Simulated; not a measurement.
# RuNLi, HSE06: a self-consistent calculation at fixed positions

Program: an electronic-structure code (development build), plane waves with its own PAW datasets. The cell is a known structure type with other elements put in, at an estimated volume. It was generated, and needn't be a real material.

## Input

Lengths are in Å, energies in eV and positions fractional. Keys for the starting density, mixing and convergence are left out.

```yaml
crystal:
  lattice:
    - [1.91029, 3.308715, 0.0]
    - [-1.91029, 3.308715, 0.0]
    - [0.0, 0.0, 3.598949]
  atoms:
    - { symbol: Ru, position: [0.6667, 0.6666, 0.0], spin: 2.0 }
    - { symbol: "N", position: [0.6667, 0.6666, 0.5], spin: 0.0 }
    - { symbol: Li, position: [0.0, 0.0, 0.5], spin: 0.0 }
kpoints:
  mp_grid: { grid: [5, 5, 5], shift: [0, 0, 0] }
magnetization:
  spin_polarized: true
scf:
  occupations: { method: gaussian, width: 0.1843 }
hamiltonian:
  pseudopotentials: { kind: paw }
  xc: hse06
basis:
  ecutwfc: 420
```

## Result

- Free energy: -6467.9250 eV per cell, -2155.9750 eV per atom (its zero depends on the PAW datasets)
- Energy extrapolated to zero smearing: -6467.9150 eV per cell
- Valence electrons: 24
- k-points at the start of the run: 27
- Spin: collinear, with every site's spin moment under 0.01 μB

Electrons near each atom are the smooth valence density's integral over a sphere (radii in Å: Ru 1.40, N 1.02, Li 1.40). The spheres may overlap, only waves up to 11 Å⁻¹ are summed, and the values aren't ionic charges.

| Atom | Electrons |
|---|---|
| Ru 1 | 15.72 |
| N 2 | 5.14 |
| Li 3 | 2.93 |

Long-wave Fourier components of the smooth valence density, as its integral over the cell times exp(-iG·r), in electrons:

| h k l | d, Å | Re | Im |
|---|---|---|---|
| 0 0 1 | 3.599 | 5.31 | 0.00 |
| 0 1 0 | 3.309 | -5.04 | 12.1 |
| 1 0 0 | 3.309 | -5.03 | 12.1 |
| 1 1 0 | 3.309 | -5.03 | -12.1 |
| 0 1 1 | 2.436 | -4.13 | 4.30 |
| 0 1 -1 | 2.436 | -4.13 | 4.30 |
| 1 0 1 | 2.436 | -4.13 | 4.30 |
| 1 0 -1 | 2.436 | -4.13 | 4.30 |
| 1 1 1 | 2.436 | -4.13 | -4.30 |
| 1 1 -1 | 2.436 | -4.13 | -4.30 |
| 1 -1 0 | 1.910 | 8.63 | 0.00 |
| 1 2 0 | 1.910 | 8.63 | 0.00 |
| 2 1 0 | 1.910 | 8.63 | 0.00 |
| 0 0 2 | 1.800 | 8.02 | 0.00 |

This state isn't known to be the ground state.
